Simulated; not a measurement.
# YNaSe2, PBE: a self-consistent calculation at fixed positions

Program: an electronic-structure code (development build), plane waves with its own PAW datasets. The cell is a known structure type with other elements put in, then strained and with its atoms displaced. It was generated, and needn't be a real material.

## Input

Lengths are in Å, energies in eV and positions fractional. Keys for the starting density, mixing and convergence are left out.

```yaml
crystal:
  lattice:
    - [4.031779, -0.006492, 0.047126]
    - [-2.021512, 3.613602, -0.019569]
    - [-1.938964, 1.214409, 6.801527]
  atoms:
    - { symbol: "Y", position: [0.559888, 0.554851, 0.465372] }
    - { symbol: Na, position: [0.03753, 0.998275, 0.005572] }
    - { symbol: Se, position: [0.193251, 0.714353, 0.744602] }
    - { symbol: Se, position: [0.782416, 0.26122, 0.253524] }
kpoints:
  mp_grid: { grid: [5, 5, 3], shift: [0.0, 0.5, 0.5] }
magnetization:
  spin_polarized: false
scf:
  occupations: { method: fermi_dirac, width: 0.0512 }
  lower_state_search: "off"
hamiltonian:
  pseudopotentials: { kind: paw }
  xc: pbe
basis:
  ecutwfc: 420
```

## Result

- Free energy: -16279.6308 eV per cell, -4069.9077 eV per atom (its zero depends on the PAW datasets)
- Energy extrapolated to zero smearing: -16279.6308 eV per cell
- Valence electrons: 52
- k-points at the start of the run: 38
- Spin: not polarised

Electrons near each atom are the smooth valence density's integral over a sphere (radii in Å: Y 1.40, Na 1.40, Se 1.40). The spheres may overlap, only waves up to 11 Å⁻¹ are summed, and the values aren't ionic charges.

| Atom | Electrons |
|---|---|
| Y 1 | 8.86 |
| Na 2 | 8.30 |
| Se 3 | 15.07 |
| Se 4 | 15.21 |

Long-wave Fourier components of the smooth valence density, as the integral over the cell of the density times exp(-iG·r), in electrons:

| h k l | d, Å | Re | Im |
|---|---|---|---|
| 0 0 1 | 6.822 | -1.49 | -2.16 |
| 0 1 0 | 3.554 | -2.28 | 1.89 |
| 1 0 0 | 3.477 | 7.83 | 1.13 |
| 1 -1 -1 | 3.462 | -1.48 | 0.02 |
| 0 0 2 | 3.411 | -11.3 | 1.76 |
| 0 1 1 | 3.407 | -10.4 | -2.87 |
| 1 -1 0 | 3.352 | -10.7 | -1.89 |
| 1 0 -1 | 3.303 | -10.9 | -6.25 |
| 0 1 -1 | 2.947 | 32.4 | -0.91 |
| 1 0 1 | 2.926 | 31.7 | -0.87 |
| 1 -1 -2 | 2.877 | 32.1 | -3.64 |
| 0 1 2 | 2.711 | 5.90 | -0.38 |
| 1 -1 1 | 2.697 | 4.90 | -2.57 |
| 1 0 -2 | 2.639 | -1.25 | 1.96 |

This state isn't known to be the ground state.
